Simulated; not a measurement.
# Ni4Si2O8, r2SCAN: a self-consistent calculation at fixed positions

Program: an electronic-structure code (development build), plane waves with its own PAW datasets. The cell matches entry 9005831 of the Crystallography Open Database, at 1.022 times its volume per atom.

## Input

Lengths are in Å, energies in eV and positions fractional. Keys for the starting density, mixing and convergence are left out.

```yaml
crystal:
  lattice:
    - [0.0, 4.07219495, 4.07219495]
    - [4.07219495, 0.0, 4.07219495]
    - [4.07219495, 4.07219495, 0.0]
  atoms:
    - { symbol: Ni, position: [0.625, 0.625, 0.625] }
    - { symbol: Ni, position: [0.125, 0.625, 0.625] }
    - { symbol: Ni, position: [0.625, 0.625, 0.125] }
    - { symbol: Ni, position: [0.625, 0.125, 0.625] }
    - { symbol: Si, position: [0.0, 0.0, 0.0] }
    - { symbol: Si, position: [0.25, 0.25, 0.25] }
    - { symbol: O, position: [0.3675, 0.3675, 0.3675] }
    - { symbol: O, position: [0.3525, 0.8825, 0.8825] }
    - { symbol: O, position: [0.3675, 0.3675, 0.8975] }
    - { symbol: O, position: [0.8825, 0.3525, 0.8825] }
    - { symbol: O, position: [0.8975, 0.3675, 0.3675] }
    - { symbol: O, position: [0.8825, 0.8825, 0.8825] }
    - { symbol: O, position: [0.3675, 0.8975, 0.3675] }
    - { symbol: O, position: [0.8825, 0.8825, 0.3525] }
kpoints:
  mp_grid: { grid: [4, 4, 4], shift: [0.0, 0.0, 0.0] }
magnetization:
  spin_polarized: false
scf:
  occupations: { method: fermi_dirac }
  lower_state_search: "off"
hamiltonian:
  pseudopotentials: { kind: paw }
  xc: r2scan
basis:
  ecutwfc: 500
```

## Result

- Free energy: -29208.0720 eV per cell, -2086.2909 eV per atom (its zero depends on the PAW datasets)
- Energy extrapolated to zero smearing: -29207.7211 eV per cell
- Valence electrons: 128
- k-points at the start of the run: 8
- Spin: not polarised

Electrons near each atom are the smooth valence density's integral over a sphere (radii in Å: Ni 1.38, Si 1.40, O 0.95). The spheres may overlap, only waves up to 11 Å⁻¹ are summed, and the values aren't ionic charges.

| Atom | Electrons |
|---|---|
| Ni 1 | 17.53 |
| Ni 2 | 17.53 |
| Ni 3 | 17.53 |
| Ni 4 | 17.53 |
| Si 5 | 6.71 |
| Si 6 | 6.71 |
| O 7 | 5.84 |
| O 8 | 5.84 |
| O 9 | 5.84 |
| O 10 | 5.84 |
| O 11 | 5.84 |
| O 12 | 5.84 |
| O 13 | 5.84 |
| O 14 | 5.84 |

Long-wave Fourier components of the smooth valence density, as its integral over the cell times exp(-iG·r), in electrons:

| h k l | d, Å | Re | Im |
|---|---|---|---|
| 0 0 1 | 4.702 | -17.9 | 17.9 |
| 0 1 0 | 4.702 | -17.9 | 17.9 |
| 1 0 0 | 4.702 | -17.9 | 17.9 |
| 1 1 1 | 4.702 | -17.9 | -17.9 |
| 1 2 1 | 2.880 | 1.82 | 0.00 |
| 2 1 1 | 2.880 | 1.82 | 0.00 |
| 0 1 -1 | 2.880 | 1.82 | 0.00 |
| 1 0 -1 | 2.880 | 1.82 | 0.00 |
| 1 1 2 | 2.880 | 1.82 | 0.00 |
| 1 -1 0 | 2.880 | 1.82 | 0.00 |
| 0 1 2 | 2.456 | 18.2 | 18.2 |
| 0 2 1 | 2.456 | 18.2 | 18.2 |
| 1 0 2 | 2.456 | 18.2 | 18.2 |
| 1 1 -1 | 2.456 | 18.2 | -18.2 |

This state isn't known to be the ground state.
